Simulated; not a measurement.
# Sc4Pd8In4H, r2SCAN: a self-consistent calculation at fixed positions

Program: an electronic-structure code (development build), plane waves with its own PAW datasets. The cell is a crystal's, with a point defect. It was generated, and needn't be a real material.

## Input

Lengths are in Å, energies in eV and positions fractional. Keys for the starting density, mixing and convergence are left out.

```yaml
crystal:
  lattice:
    - [-3.160154, -0.106589, 3.123189]
    - [3.280893, -6.378821, 3.457105]
    - [3.437956, 6.322706, 3.187813]
  atoms:
    - { symbol: Sc, position: [0.009869, 0.270703, 0.779671] }
    - { symbol: Sc, position: [0.039164, 0.728018, 0.255548] }
    - { symbol: Sc, position: [0.489596, 0.238415, 0.24596] }
    - { symbol: Sc, position: [0.485536, 0.756747, 0.748982] }
    - { symbol: Pd, position: [0.961796, 0.126757, 0.378537] }
    - { symbol: Pd, position: [0.962644, 0.608636, 0.859933] }
    - { symbol: Pd, position: [0.511436, 0.137242, 0.851854] }
    - { symbol: Pd, position: [0.499673, 0.626794, 0.323284] }
    - { symbol: Pd, position: [0.015287, 0.368288, 0.122258] }
    - { symbol: Pd, position: [0.96668, 0.867404, 0.624308] }
    - { symbol: Pd, position: [0.485681, 0.391711, 0.633507] }
    - { symbol: Pd, position: [0.453942, 0.910083, 0.129592] }
    - { symbol: In, position: [0.930831, 0.967325, 0.987163] }
    - { symbol: In, position: [0.043715, 0.525142, 0.519732] }
    - { symbol: In, position: [0.480813, 0.015641, 0.485466] }
    - { symbol: In, position: [0.499056, 0.501792, 0.022008] }
    - { symbol: H, position: [0.047013, 0.545592, 0.005703] }
kpoints:
  mp_grid: { grid: [4, 3, 3], shift: [0.0, 0.0, 0.5] }
magnetization:
  spin_polarized: false
scf:
  occupations: { method: fermi_dirac, width: 0.0894 }
  lower_state_search: "off"
hamiltonian:
  pseudopotentials: { kind: paw }
  xc: r2scan
total_charge: -1
basis:
  ecutwfc: 500
```

## Result

- Free energy: -86903.1183 eV per cell, -5111.9481 eV per atom (its zero depends on the PAW datasets)
- Energy extrapolated to zero smearing: -86903.0187 eV per cell
- Valence electrons: 242
- k-points at the start of the run: 19
- Spin: not polarised

Electrons near each atom are the smooth valence density's integral over a sphere (radii in Å: Sc 1.40, Pd 1.40, In 1.40, H 0.66). The spheres may overlap, only waves up to 11 Å⁻¹ are summed, and the values aren't ionic charges.

| Atom | Electrons |
|---|---|
| Sc 1 | 9.82 |
| Sc 2 | 9.97 |
| Sc 3 | 9.79 |
| Sc 4 | 9.74 |
| Pd 5 | 17.49 |
| Pd 6 | 17.94 |
| Pd 7 | 17.53 |
| Pd 8 | 17.78 |
| Pd 9 | 17.63 |
| Pd 10 | 17.53 |
| Pd 11 | 17.54 |
| Pd 12 | 17.61 |
| In 13 | 11.81 |
| In 14 | 11.83 |
| In 15 | 11.77 |
| In 16 | 12.00 |
| H 17 | 0.92 |

Long-wave Fourier components of the smooth valence density, as its integral over the cell times exp(-iG·r), in electrons:

| h k l | d, Å | Re | Im |
|---|---|---|---|
| 0 1 0 | 7.625 | -3.54 | -0.17 |
| 0 0 1 | 7.533 | 4.12 | -0.30 |
| 0 1 -1 | 6.345 | -4.73 | 0.78 |
| 0 1 1 | 4.724 | -2.88 | -4.95 |
| 1 0 0 | 4.439 | -1.19 | 0.23 |
| 1 0 -1 | 3.889 | 5.63 | -3.12 |
| 0 2 -1 | 3.879 | 9.94 | 8.68 |
| 1 1 0 | 3.869 | -4.60 | 11.4 |
| 0 1 -2 | 3.843 | 2.04 | -9.20 |
| 0 2 0 | 3.812 | 12.3 | -3.40 |
| 1 -1 0 | 3.805 | -5.48 | 1.80 |
| 0 0 2 | 3.767 | -9.29 | -2.38 |
| 1 0 1 | 3.763 | -8.73 | 8.03 |
| 1 1 -1 | 3.722 | 9.61 | 0.76 |

This state isn't known to be the ground state.
